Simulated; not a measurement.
# Cu2CaSe2Sm2Rh2, PBEsol: a self-consistent calculation at fixed positions

Program: an electronic-structure code (development build), plane waves with its own PAW datasets. The cell is a stack of two films. It was generated, and needn't be a real material.

## Input

Lengths are in Å, energies in eV and positions fractional. Keys for the starting density, mixing and convergence are left out.

```yaml
crystal:
  lattice:
    - [3.909859, 0.066301, 0.078429]
    - [0.994549, -3.600442, 0.115084]
    - [0.291078, -0.375689, 14.167868]
  atoms:
    - { symbol: Cu, position: [0.263064, 0.832695, 0.13115] }
    - { symbol: Cu, position: [0.553789, 0.191027, 0.257728] }
    - { symbol: Ca, position: [0.954047, 0.481489, 0.453568] }
    - { symbol: Se, position: [0.177489, 0.912063, 0.315689] }
    - { symbol: Se, position: [0.504496, 0.230388, 0.059118] }
    - { symbol: Sm, position: [0.567455, 0.940897, 0.59961] }
    - { symbol: Sm, position: [0.59983, 0.939714, 0.834497] }
    - { symbol: Rh, position: [0.159361, 0.459887, 0.709603] }
    - { symbol: Rh, position: [0.141899, 0.351654, 0.94973] }
kpoints:
  mp_grid: { grid: [5, 5, 2], shift: [0.5, 0.5, 0.5] }
magnetization:
  spin_polarized: false
scf:
  occupations: { method: fermi_dirac }
  lower_state_search: "off"
hamiltonian:
  pseudopotentials: { kind: paw }
  xc: pbesol
basis:
  ecutwfc: 420
```

## Result

- Free energy: -54777.9567 eV per cell, -6086.4396 eV per atom (its zero depends on the PAW datasets)
- Energy extrapolated to zero smearing: -54777.1470 eV per cell
- Valence electrons: 146
- k-points at the start of the run: 25
- Spin: not polarised

Electrons near each atom are the smooth valence density's integral over a sphere (radii in Å: Cu 1.40, Ca 1.40, Se 1.40, Sm 1.40, Rh 1.40). The spheres may overlap, only waves up to 11 Å⁻¹ are summed, and the values aren't ionic charges.

| Atom | Electrons |
|---|---|
| Cu 1 | 18.64 |
| Cu 2 | 18.62 |
| Ca 3 | 8.59 |
| Se 4 | 15.30 |
| Se 5 | 15.62 |
| Sm 6 | 13.84 |
| Sm 7 | 13.77 |
| Rh 8 | 16.14 |
| Rh 9 | 16.48 |

Long-wave Fourier components of the smooth valence density, as its integral over the cell times exp(-iG·r), in electrons:

| h k l | d, Å | Re | Im |
|---|---|---|---|
| 0 0 1 | 14.144 | 17.8 | -11.6 |
| 0 0 2 | 7.072 | -14.7 | -9.99 |
| 0 0 3 | 4.715 | 12.6 | 5.75 |
| 1 0 0 | 3.785 | -20.2 | -29.6 |
| 1 0 1 | 3.680 | -20.8 | -5.25 |
| 1 0 -1 | 3.634 | -0.40 | -24.5 |
| 0 1 0 | 3.613 | 18.5 | -12.8 |
| 0 1 1 | 3.546 | -1.08 | -32.1 |
| 0 0 4 | 3.536 | -0.92 | -11.3 |
| 0 1 -1 | 3.457 | 4.21 | 7.02 |
| 1 0 2 | 3.373 | -0.34 | 22.3 |
| 1 0 -2 | 3.303 | 17.8 | -12.7 |
| 0 1 2 | 3.289 | -6.95 | -8.80 |
| 0 1 -2 | 3.150 | -20.5 | -2.08 |

This state isn't known to be the ground state.
